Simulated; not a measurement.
# CeB6, PBE: a self-consistent calculation at fixed positions

Program: an electronic-structure code (development build), plane waves with its own PAW datasets. The cell matches entry 2103134 of the Crystallography Open Database, at 0.990 times its volume per atom.

## Input

Lengths are in Å, energies in eV and positions fractional. Keys for the starting density, mixing and convergence are left out.

```yaml
crystal:
  lattice:
    - [4.12351034, 0.0, 0.0]
    - [0.0, 4.12351034, 0.0]
    - [0.0, 0.0, 4.12351034]
  atoms:
    - { symbol: Ce, position: [0.5, 0.5, 0.5], spin: 1.0 }
    - { symbol: B, position: [0.0, 0.0, 0.2972] }
    - { symbol: B, position: [0.0, 0.0, 0.7028] }
    - { symbol: B, position: [0.2972, 0.0, 0.0] }
    - { symbol: B, position: [0.7028, 0.0, 0.0] }
    - { symbol: B, position: [0.0, 0.2972, 0.0] }
    - { symbol: B, position: [0.0, 0.7028, 0.0] }
kpoints:
  mp_grid: { grid: [5, 5, 5], shift: [0.5, 0.5, 0.5] }
magnetization:
  spin_polarized: true
scf:
  occupations: { method: fermi_dirac }
hamiltonian:
  pseudopotentials: { kind: paw }
  xc: pbe
basis:
  ecutwfc: 420
```

## Result

- Free energy: -7514.7101 eV per cell, -1073.5300 eV per atom (its zero depends on the PAW datasets)
- Energy extrapolated to zero smearing: -7514.6164 eV per cell
- Valence electrons: 30
- k-points at the start of the run: 10
- Spin: collinear
- Total spin moment of the cell: about 0.8 μB

Electrons near each atom are the smooth valence density's integral over a sphere (radii in Å: Ce 1.40, B 1.15). The spheres may overlap, only waves up to 11 Å⁻¹ are summed, and the values aren't ionic charges. The spin moments are the program's own, from other spheres that don't overlap.

| Atom | Electrons | Spin moment, μB |
|---|---|---|
| Ce 1 | 9.29 | 0.68 |
| B 2 | 3.66 | 0.00 |
| B 3 | 3.66 | 0.00 |
| B 4 | 3.66 | 0.00 |
| B 5 | 3.66 | 0.00 |
| B 6 | 3.66 | 0.00 |
| B 7 | 3.66 | 0.00 |

Long-wave Fourier components of the smooth valence density, as its integral over the cell times exp(-iG·r), in electrons:

| h k l | d, Å | Re | Im |
|---|---|---|---|
| 0 1 1 | 2.916 | 5.46 | 0.00 |
| 0 1 -1 | 2.916 | 5.46 | 0.00 |
| 1 0 1 | 2.916 | 5.46 | 0.00 |
| 1 0 -1 | 2.916 | 5.46 | 0.00 |
| 1 1 0 | 2.916 | 5.46 | 0.00 |
| 1 -1 0 | 2.916 | 5.46 | 0.00 |
| 1 1 1 | 2.381 | -4.50 | 0.00 |
| 1 1 -1 | 2.381 | -4.50 | 0.00 |
| 1 -1 1 | 2.381 | -4.50 | 0.00 |
| 1 -1 -1 | 2.381 | -4.50 | 0.00 |
| 0 0 2 | 2.062 | 3.23 | 0.00 |
| 0 2 0 | 2.062 | 3.23 | 0.00 |
| 2 0 0 | 2.062 | 3.23 | 0.00 |
| 0 1 2 | 1.844 | -1.09 | 0.00 |

This state isn't known to be the ground state. An open f shell has many self-consistent states, and a run often ends in a higher one.
